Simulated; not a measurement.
# P2Pd3K2, r2SCAN: a self-consistent calculation at fixed positions

Program: an electronic-structure code (development build), plane waves with its own PAW datasets. The cell is a crystal's, with a point defect. It was generated, and needn't be a real material.

## Input

Lengths are in Å, energies in eV and positions fractional. Keys for the starting density, mixing and convergence are left out.

```yaml
crystal:
  lattice:
    - [2.930732, 4.86959, 0.031766]
    - [-2.97894, 4.897424, 0.033814]
    - [0.013691, -3.211697, 6.737602]
  atoms:
    - { symbol: P, position: [0.755148, 0.718171, 0.225927] }
    - { symbol: P, position: [0.277911, 0.223966, 0.758372] }
    - { symbol: Pd, position: [0.487167, 0.490312, 0.976305] }
    - { symbol: Pd, position: [0.987499, 0.480206, 0.997661] }
    - { symbol: Pd, position: [0.502906, 0.985952, 0.991316] }
    - { symbol: K, position: [0.461714, 0.534377, 0.491931] }
    - { symbol: K, position: [0.903507, 0.93947, 0.698856] }
kpoints:
  mp_grid: { grid: [4, 4, 3], shift: [0.0, 0.5, 0.5] }
magnetization:
  spin_polarized: false
scf:
  occupations: { method: gaussian, width: 0.1907 }
  lower_state_search: "off"
hamiltonian:
  pseudopotentials: { kind: paw }
  xc: r2scan
total_charge: -1
basis:
  ecutwfc: 500
```

## Result

- Free energy: -25555.7029 eV per cell, -3650.8147 eV per atom (its zero depends on the PAW datasets)
- Energy extrapolated to zero smearing: -25555.6698 eV per cell
- Valence electrons: 83
- k-points at the start of the run: 24
- Spin: not polarised

Electrons near each atom are the smooth valence density's integral over a sphere (radii in Å: P 1.39, Pd 1.40, K 1.40). The spheres may overlap, only waves up to 11 Å⁻¹ are summed, and the values aren't ionic charges.

| Atom | Electrons |
|---|---|
| P 1 | 4.88 |
| P 2 | 4.96 |
| Pd 3 | 17.53 |
| Pd 4 | 17.47 |
| Pd 5 | 17.47 |
| K 6 | 7.83 |
| K 7 | 7.90 |

Long-wave Fourier components of the smooth valence density, as its integral over the cell times exp(-iG·r), in electrons:

| h k l | d, Å | Re | Im |
|---|---|---|---|
| 0 0 1 | 6.759 | 39.9 | 10.5 |
| 0 1 0 | 4.934 | -15.5 | 2.52 |
| 1 0 0 | 4.893 | -16.6 | 2.54 |
| 1 1 -1 | 4.733 | -17.3 | -8.28 |
| 0 1 -1 | 4.527 | -14.3 | -9.03 |
| 1 0 -1 | 4.498 | -12.8 | -1.02 |
| 1 1 0 | 4.422 | -10.6 | 3.16 |
| 0 1 1 | 3.601 | -6.14 | 1.89 |
| 1 0 1 | 3.583 | -7.10 | 2.56 |
| 1 1 -2 | 3.494 | -7.94 | -6.15 |
| 0 0 2 | 3.380 | 33.9 | 2.35 |
| 0 1 -2 | 3.157 | -22.3 | 4.45 |
| 1 0 -2 | 3.148 | -22.4 | 4.34 |
| 1 1 1 | 3.140 | -23.0 | 0.22 |

This state isn't known to be the ground state.
